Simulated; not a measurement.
# Nb6Pb2, r2SCAN: a self-consistent calculation at fixed positions

Program: an electronic-structure code (development build), plane waves with its own PAW datasets. The cell matches entry 1523834 of the Crystallography Open Database, at 1.022 times its volume per atom.

## Input

Lengths are in Å, energies in eV and positions fractional. Keys for the starting density, mixing and convergence are left out.

```yaml
crystal:
  lattice:
    - [5.30837486, 0.0, 0.0]
    - [0.0, 5.30837486, 0.0]
    - [0.0, 0.0, 5.30837486]
  atoms:
    - { symbol: Nb, position: [0.25, 0.0, 0.5] }
    - { symbol: Nb, position: [0.5, 0.75, 0.0] }
    - { symbol: Nb, position: [0.75, 0.0, 0.5] }
    - { symbol: Nb, position: [0.5, 0.25, 0.0] }
    - { symbol: Nb, position: [0.0, 0.5, 0.75] }
    - { symbol: Nb, position: [0.0, 0.5, 0.25] }
    - { symbol: Pb, position: [0.0, 0.0, 0.0] }
    - { symbol: Pb, position: [0.5, 0.5, 0.5] }
kpoints:
  mp_grid: { grid: [4, 4, 4], shift: [0.5, 0.5, 0.5] }
magnetization:
  spin_polarized: false
scf:
  occupations: { method: fermi_dirac, width: 0.015 }
  lower_state_search: "off"
hamiltonian:
  pseudopotentials: { kind: paw }
  xc: r2scan
basis:
  ecutwfc: 500
```

## Result

- Free energy: -51223.2269 eV per cell, -6402.9034 eV per atom (its zero depends on the PAW datasets)
- Energy extrapolated to zero smearing: -51223.2180 eV per cell
- Valence electrons: 106
- k-points at the start of the run: 4
- Spin: not polarised

Electrons near each atom are the smooth valence density's integral over a sphere (radii in Å: Nb 1.40, Pb 1.40). The spheres may overlap, only waves up to 11 Å⁻¹ are summed, and the values aren't ionic charges.

| Atom | Electrons |
|---|---|
| Nb 1 | 11.43 |
| Nb 2 | 11.43 |
| Nb 3 | 11.43 |
| Nb 4 | 11.43 |
| Nb 5 | 11.43 |
| Nb 6 | 11.43 |
| Pb 7 | 12.45 |
| Pb 8 | 12.45 |

Long-wave Fourier components of the smooth valence density, as its integral over the cell times exp(-iG·r), in electrons:

| h k l | d, Å | Re | Im |
|---|---|---|---|
| 0 1 1 | 3.754 | 1.47 | 0.00 |
| 0 1 -1 | 3.754 | 1.47 | 0.00 |
| 1 0 1 | 3.754 | 1.47 | 0.00 |
| 1 0 -1 | 3.754 | 1.47 | 0.00 |
| 1 1 0 | 3.754 | 1.47 | 0.00 |
| 1 -1 0 | 3.754 | 1.47 | 0.00 |
| 0 0 2 | 2.654 | 24.8 | 0.00 |
| 0 2 0 | 2.654 | 24.8 | 0.00 |
| 2 0 0 | 2.654 | 24.8 | 0.00 |
| 0 1 2 | 2.374 | 19.7 | 0.00 |
| 0 1 -2 | 2.374 | 19.7 | 0.00 |
| 0 2 1 | 2.374 | -19.7 | 0.00 |
| 0 2 -1 | 2.374 | -19.7 | 0.00 |
| 1 0 2 | 2.374 | -19.7 | 0.00 |

This state isn't known to be the ground state.
